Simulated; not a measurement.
# K2OsBr6, PBE: a self-consistent calculation at fixed positions

Program: an electronic-structure code (development build), plane waves with its own PAW datasets. The cell is strained, with displaced atoms. It was generated, and needn't be a real material.

## Input

Lengths are in Å, energies in eV and positions fractional. Keys for the starting density, mixing and convergence are left out.

```yaml
crystal:
  lattice:
    - [-0.054397, 5.230584, 5.307623]
    - [5.259372, -0.015906, 5.269132]
    - [5.240081, 5.172802, 0.003385]
  atoms:
    - { symbol: K, position: [0.263382, 0.244487, 0.236488] }
    - { symbol: K, position: [0.74332, 0.758297, 0.743805] }
    - { symbol: Os, position: [0.027327, 0.976597, 0.98932] }
    - { symbol: Br, position: [0.766159, 0.228722, 0.24864] }
    - { symbol: Br, position: [0.232996, 0.74409, 0.28566] }
    - { symbol: Br, position: [0.231831, 0.737466, 0.776065] }
    - { symbol: Br, position: [0.817597, 0.21016, 0.720127] }
    - { symbol: Br, position: [0.287237, 0.213552, 0.768516] }
    - { symbol: Br, position: [0.763797, 0.740916, 0.256659] }
kpoints:
  mp_grid: { grid: [3, 3, 3], shift: [0.0, 0.0, 0.5] }
magnetization:
  spin_polarized: false
scf:
  occupations: { method: fermi_dirac }
  lower_state_search: "off"
hamiltonian:
  pseudopotentials: { kind: paw }
  xc: pbe
basis:
  ecutwfc: 420
```

## Result

- Free energy: -31166.5633 eV per cell, -3462.9515 eV per atom (its zero depends on the PAW datasets)
- Energy extrapolated to zero smearing: -31166.4135 eV per cell
- Valence electrons: 76
- k-points at the start of the run: 14
- Spin: not polarised

Electrons near each atom are the smooth valence density's integral over a sphere (radii in Å: K 1.40, Os 1.40, Br 1.40). The spheres may overlap, only waves up to 11 Å⁻¹ are summed, and the values aren't ionic charges.

| Atom | Electrons |
|---|---|
| K 1 | 7.78 |
| K 2 | 7.78 |
| Os 3 | 14.53 |
| Br 4 | 6.03 |
| Br 5 | 6.03 |
| Br 6 | 6.14 |
| Br 7 | 6.08 |
| Br 8 | 6.03 |
| Br 9 | 6.03 |

Long-wave Fourier components of the smooth valence density, as its integral over the cell times exp(-iG·r), in electrons:

| h k l | d, Å | Re | Im |
|---|---|---|---|
| 1 0 0 | 6.129 | 15.9 | -2.60 |
| 0 1 0 | 6.070 | 16.6 | 2.31 |
| 1 1 1 | 6.045 | 12.8 | 0.53 |
| 0 0 1 | 6.039 | 13.0 | 0.74 |
| 1 1 0 | 5.287 | 9.12 | 1.31 |
| 0 1 1 | 5.276 | 8.60 | 3.65 |
| 1 0 1 | 5.209 | 9.03 | -3.30 |
| 1 0 -1 | 3.747 | 13.5 | -4.55 |
| 1 -1 0 | 3.733 | 14.6 | -2.85 |
| 2 1 1 | 3.725 | 15.1 | 2.56 |
| 1 2 1 | 3.722 | 14.3 | 1.68 |
| 0 1 -1 | 3.696 | 14.7 | -1.58 |
| 1 1 2 | 3.681 | 14.5 | 1.70 |
| 2 1 0 | 3.200 | 14.4 | -2.28 |

This state isn't known to be the ground state.
